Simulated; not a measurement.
# SnSrLi2Se4, PBEsol with spin-orbit coupling: a self-consistent calculation at fixed positions

Program: an electronic-structure code (development build), plane waves with its own PAW datasets. The cell is a known structure type with other elements put in, then strained and with its atoms displaced. It was generated, and needn't be a real material.

## Input

Lengths are in Å, energies in eV and positions fractional. Keys for the starting density, mixing and convergence are left out.

```yaml
crystal:
  lattice:
    - [-3.441092, 3.398696, 4.361646]
    - [3.455545, -3.198644, 4.205558]
    - [3.410353, 3.167904, -4.193403]
  atoms:
    - { symbol: Sn, position: [0.986543, 0.958354, 0.966285] }
    - { symbol: Sr, position: [0.505899, 0.504878, 0.028388] }
    - { symbol: Li, position: [0.293747, 0.767483, 0.544608] }
    - { symbol: Li, position: [0.710177, 0.227525, 0.503133] }
    - { symbol: Se, position: [0.041986, 0.037202, 0.425905] }
    - { symbol: Se, position: [0.994669, 0.411283, 0.007293] }
    - { symbol: Se, position: [0.639843, 0.631916, 0.645142] }
    - { symbol: Se, position: [0.402404, 0.998201, 0.050571] }
kpoints:
  mp_grid: { grid: [4, 4, 4], shift: [0.0, 0.5, 0.5] }
magnetization:
  noncollinear: true
  spin_orbit: true
scf:
  occupations: { method: fermi_dirac }
hamiltonian:
  pseudopotentials: { kind: paw_fr }
  xc: pbesol
basis:
  ecutwfc: 420
```

## Result

- Free energy: -31555.4485 eV per cell, -3944.4311 eV per atom (its zero depends on the PAW datasets)
- Energy extrapolated to zero smearing: -31555.4485 eV per cell
- Valence electrons: 94
- k-points at the start of the run: 32
- Spin: spinor wavefunctions, with every site's spin moment under 0.01 μB

Electrons near each atom are the smooth valence density's integral over a sphere (radii in Å: Sn 1.40, Sr 1.40, Li 1.40, Se 1.40). The spheres may overlap, only waves up to 11 Å⁻¹ are summed, and the values aren't ionic charges.

| Atom | Electrons |
|---|---|
| Sn 1 | 12.58 |
| Sr 2 | 7.98 |
| Li 3 | 2.84 |
| Li 4 | 3.10 |
| Se 5 | 15.05 |
| Se 6 | 15.01 |
| Se 7 | 15.40 |
| Se 8 | 15.17 |

Long-wave Fourier components of the smooth valence density, as its integral over the cell times exp(-iG·r), in electrons:

| h k l | d, Å | Re | Im |
|---|---|---|---|
| 0 1 0 | 5.366 | 10.5 | 2.92 |
| 1 0 -1 | 5.346 | 13.8 | -2.69 |
| 1 0 0 | 5.335 | 9.91 | 0.74 |
| 0 1 -1 | 5.088 | 8.88 | 6.20 |
| 1 -1 0 | 4.765 | 17.1 | -3.75 |
| 0 0 1 | 4.721 | 18.8 | 1.44 |
| 1 1 -1 | 4.280 | -22.6 | 3.16 |
| 1 -1 -1 | 3.433 | -18.3 | -9.30 |
| 1 -1 1 | 3.280 | -20.5 | 6.29 |
| 2 0 -1 | 3.237 | 14.9 | 31.7 |
| 1 1 0 | 3.232 | 6.26 | -27.5 |
| 0 2 -1 | 3.133 | 16.7 | 34.6 |
| 1 1 -2 | 3.113 | 17.2 | -25.7 |
| 2 -1 -1 | 2.894 | -4.08 | 19.4 |

This state isn't known to be the ground state.
